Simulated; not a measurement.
# Te2SbAg, PBE0: a self-consistent calculation at fixed positions

Program: an electronic-structure code (development build), plane waves with its own PAW datasets. The cell is a known structure type with other elements put in, at an estimated volume. It was generated, and needn't be a real material.

## Input

Lengths are in Å, energies in eV and positions fractional. Keys for the starting density, mixing and convergence are left out.

```yaml
crystal:
  lattice:
    - [2.148367, 3.721078, 0.0]
    - [-2.148367, 3.721078, 0.0]
    - [0.0, -2.480716, 7.542511]
  atoms:
    - { symbol: Te, position: [0.243, 0.243, 0.729] }
    - { symbol: Te, position: [0.757, 0.757, 0.271] }
    - { symbol: Sb, position: [0.5, 0.5, 0.5] }
    - { symbol: Ag, position: [0.0, 0.0, 0.0] }
kpoints:
  mp_grid: { grid: [3, 3, 2], shift: [0, 0, 0] }
magnetization:
  spin_polarized: false
scf:
  occupations: { method: fermi_dirac, width: 0.0617 }
hamiltonian:
  pseudopotentials: { kind: paw }
  xc: pbe0
basis:
  ecutwfc: 420
```

## Result

The hybrid ran on the mesh above. Its free energy and density were then corrected to a 5×5×3 mesh, by adding the change that a PBE run showed between the two meshes.

- Free energy: -28048.2127 eV per cell, -7012.0532 eV per atom (its zero depends on the PAW datasets)
- Valence electrons: 66
- k-points at the start of the run: 8
- Spin: not polarised

Electrons near each atom are the smooth valence density's integral over a sphere (radii in Å: Te 1.40, Sb 1.40, Ag 1.40). The spheres may overlap, only waves up to 11 Å⁻¹ are summed, and the values aren't ionic charges.

| Atom | Electrons |
|---|---|
| Te 1 | 14.08 |
| Te 2 | 14.08 |
| Sb 3 | 12.90 |
| Ag 4 | 17.81 |

Long-wave Fourier components of the smooth valence density, as its integral over the cell times exp(-iG·r), in electrons:

| h k l | d, Å | Re | Im |
|---|---|---|---|
| 0 0 1 | 7.543 | 0.39 | 0.00 |
| 0 0 2 | 3.771 | 3.28 | 0.00 |
| 0 1 0 | 3.672 | 5.11 | 0.00 |
| 1 0 0 | 3.672 | 5.11 | 0.00 |
| 1 1 -1 | 3.672 | 5.10 | 0.00 |
| 1 1 0 | 3.535 | 2.67 | 0.00 |
| 0 1 -1 | 3.535 | 2.67 | 0.00 |
| 1 0 -1 | 3.535 | 2.67 | 0.00 |
| 0 1 1 | 3.109 | 41.0 | 0.00 |
| 1 0 1 | 3.109 | 41.0 | 0.00 |
| 1 1 -2 | 3.109 | 41.0 | 0.00 |
| 0 1 -2 | 2.874 | 7.73 | 0.00 |
| 1 0 -2 | 2.874 | 7.73 | 0.00 |
| 1 1 1 | 2.874 | 7.73 | 0.00 |

This state isn't known to be the ground state.
